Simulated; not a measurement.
# Ti4Cl4F4, r2SCAN: a self-consistent calculation at fixed positions

Program: an electronic-structure code (development build), plane waves with its own PAW datasets. The cell is a known structure type with other elements put in, at an estimated volume. It was generated, and needn't be a real material.

## Input

Lengths are in Å, energies in eV and positions fractional. Keys for the starting density, mixing and convergence are left out.

```yaml
crystal:
  lattice:
    - [3.86386809, 0.0, 0.0]
    - [0.0, 3.44587649, 0.0]
    - [0.0, 0.0, 16.37301209]
  atoms:
    - { symbol: Ti, position: [0.0, 0.5, 0.061], spin: 1.0 }
    - { symbol: Ti, position: [0.0, 0.5, 0.561], spin: -1.0 }
    - { symbol: Ti, position: [0.5, 0.0, 0.439], spin: 1.0 }
    - { symbol: Ti, position: [0.5, 0.0, 0.939], spin: -1.0 }
    - { symbol: Cl, position: [0.0, 0.0, 0.16] }
    - { symbol: Cl, position: [0.0, 0.0, 0.66] }
    - { symbol: Cl, position: [0.5, 0.5, 0.34] }
    - { symbol: Cl, position: [0.5, 0.5, 0.84] }
    - { symbol: F, position: [0.0, 0.0, 0.4675] }
    - { symbol: F, position: [0.0, 0.0, 0.9675] }
    - { symbol: F, position: [0.5, 0.5, 0.0325] }
    - { symbol: F, position: [0.5, 0.5, 0.5325] }
kpoints:
  mp_grid: { grid: [5, 5, 2], shift: [0.0, 0.0, 0.5] }
magnetization:
  spin_polarized: true
scf:
  occupations: { method: fermi_dirac }
hamiltonian:
  pseudopotentials: { kind: paw }
  xc: r2scan
basis:
  ecutwfc: 500
```

## Result

- Free energy: -17605.9780 eV per cell, -1467.1648 eV per atom (its zero depends on the PAW datasets)
- Energy extrapolated to zero smearing: -17605.9523 eV per cell
- Valence electrons: 104
- k-points at the start of the run: 9
- Spin: collinear
- Total spin moment of the cell: about 0.0 μB

Electrons near each atom are the smooth valence density's integral over a sphere (radii in Å: Ti 1.40, Cl 1.28, F 0.96). The spheres may overlap, only waves up to 11 Å⁻¹ are summed, and the values aren't ionic charges. The spin moments are the program's own, from other spheres that don't overlap.

| Atom | Electrons | Spin moment, μB |
|---|---|---|
| Ti 1 | 11.26 | 1.24 |
| Ti 2 | 11.26 | -1.24 |
| Ti 3 | 11.26 | 1.24 |
| Ti 4 | 11.26 | -1.24 |
| Cl 5 | 6.32 | 0.02 |
| Cl 6 | 6.32 | -0.02 |
| Cl 7 | 6.32 | 0.02 |
| Cl 8 | 6.32 | -0.02 |
| F 9 | 6.83 | 0.01 |
| F 10 | 6.83 | -0.01 |
| F 11 | 6.83 | 0.01 |
| F 12 | 6.83 | -0.01 |

Long-wave Fourier components of the smooth valence density, as its integral over the cell times exp(-iG·r), in electrons:

| h k l | d, Å | Re | Im |
|---|---|---|---|
| 0 0 2 | 8.187 | 45.3 | 0.00 |
| 0 0 4 | 4.093 | 5.47 | 0.00 |
| 1 0 2 | 3.494 | 0.00 | -28.9 |
| 1 0 -2 | 3.494 | 0.00 | 28.9 |
| 0 1 2 | 3.176 | 0.00 | 16.1 |
| 0 1 -2 | 3.176 | 0.00 | -16.1 |
| 1 0 4 | 2.810 | 0.00 | -3.30 |
| 1 0 -4 | 2.810 | 0.00 | 3.30 |
| 0 0 6 | 2.729 | 0.18 | 0.00 |
| 0 1 4 | 2.636 | 0.00 | 49.8 |
| 0 1 -4 | 2.636 | 0.00 | -49.8 |
| 1 1 0 | 2.572 | 4.70 | 0.00 |
| 1 -1 0 | 2.572 | 4.70 | 0.00 |
| 1 1 2 | 2.454 | -4.31 | 0.00 |

This state isn't known to be the ground state.
